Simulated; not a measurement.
# Zr2Cr4, r2SCAN +U: a self-consistent calculation at fixed positions

Program: an electronic-structure code (development build), plane waves with its own PAW datasets. The cell matches entry 1524738 of the Crystallography Open Database, at 1.006 times its volume per atom.

## Input

Lengths are in Å, energies in eV and positions fractional. Keys for the starting density, mixing and convergence are left out.

```yaml
crystal:
  lattice:
    - [0.0, 3.614584, 3.614584]
    - [3.614584, 0.0, 3.614584]
    - [3.614584, 3.614584, 0.0]
  atoms:
    - { symbol: Zr, position: [0.0, 0.0, 0.0] }
    - { symbol: Zr, position: [0.25, 0.25, 0.25] }
    - { symbol: Cr, position: [0.625, 0.625, 0.625] }
    - { symbol: Cr, position: [0.125, 0.625, 0.625] }
    - { symbol: Cr, position: [0.625, 0.625, 0.125] }
    - { symbol: Cr, position: [0.625, 0.125, 0.625] }
kpoints:
  mp_grid: { grid: [4, 4, 4], shift: [0.0, 0.0, 0.0] }
magnetization:
  spin_polarized: false
scf:
  occupations: { method: fermi_dirac }
  lower_state_search: "off"
hamiltonian:
  pseudopotentials: { kind: paw }
  xc: r2scan
  hubbard:
    projectors: all-electron-ortho-atomic
    sites: [{ species: Zr, l: d, u_eff: 7.77 }]
basis:
  ecutwfc: 500
```

## Result

- Free energy: -21903.9454 eV per cell, -3650.6576 eV per atom (its zero depends on the PAW datasets)
- Energy extrapolated to zero smearing: -21903.8798 eV per cell
- Valence electrons: 80
- k-points at the start of the run: 8
- Spin: not polarised

Electrons near each atom are the smooth valence density's integral over a sphere (radii in Å: Zr 1.40, Cr 1.40). The spheres may overlap, only waves up to 11 Å⁻¹ are summed, and the values aren't ionic charges.

| Atom | Electrons |
|---|---|
| Zr 1 | 9.88 |
| Zr 2 | 9.88 |
| Cr 3 | 13.70 |
| Cr 4 | 13.70 |
| Cr 5 | 13.70 |
| Cr 6 | 13.70 |

Eigenvalues of the Hubbard occupation matrices (for one spin):

- Zr 1 4d: 0.22 0.22 0.22 0.33 0.33
- Zr 2 4d: 0.22 0.22 0.22 0.33 0.33

Long-wave Fourier components of the smooth valence density, as its integral over the cell times exp(-iG·r), in electrons:

| h k l | d, Å | Re | Im |
|---|---|---|---|
| 0 0 1 | 4.174 | -7.98 | 7.98 |
| 0 1 0 | 4.174 | -7.98 | 7.98 |
| 1 0 0 | 4.174 | -7.98 | 7.98 |
| 1 1 1 | 4.174 | -7.98 | -7.98 |
| 0 1 -1 | 2.556 | 9.36 | 0.00 |
| 1 0 -1 | 2.556 | 9.36 | 0.00 |
| 1 1 2 | 2.556 | 9.36 | 0.00 |
| 1 2 1 | 2.556 | 9.36 | 0.00 |
| 1 -1 0 | 2.556 | 9.36 | 0.00 |
| 2 1 1 | 2.556 | 9.36 | 0.00 |
| 0 1 2 | 2.180 | 13.8 | 13.8 |
| 0 2 1 | 2.180 | 13.8 | 13.8 |
| 1 0 2 | 2.180 | 13.8 | 13.8 |
| 1 1 -1 | 2.180 | 13.8 | -13.8 |

This state isn't known to be the ground state.
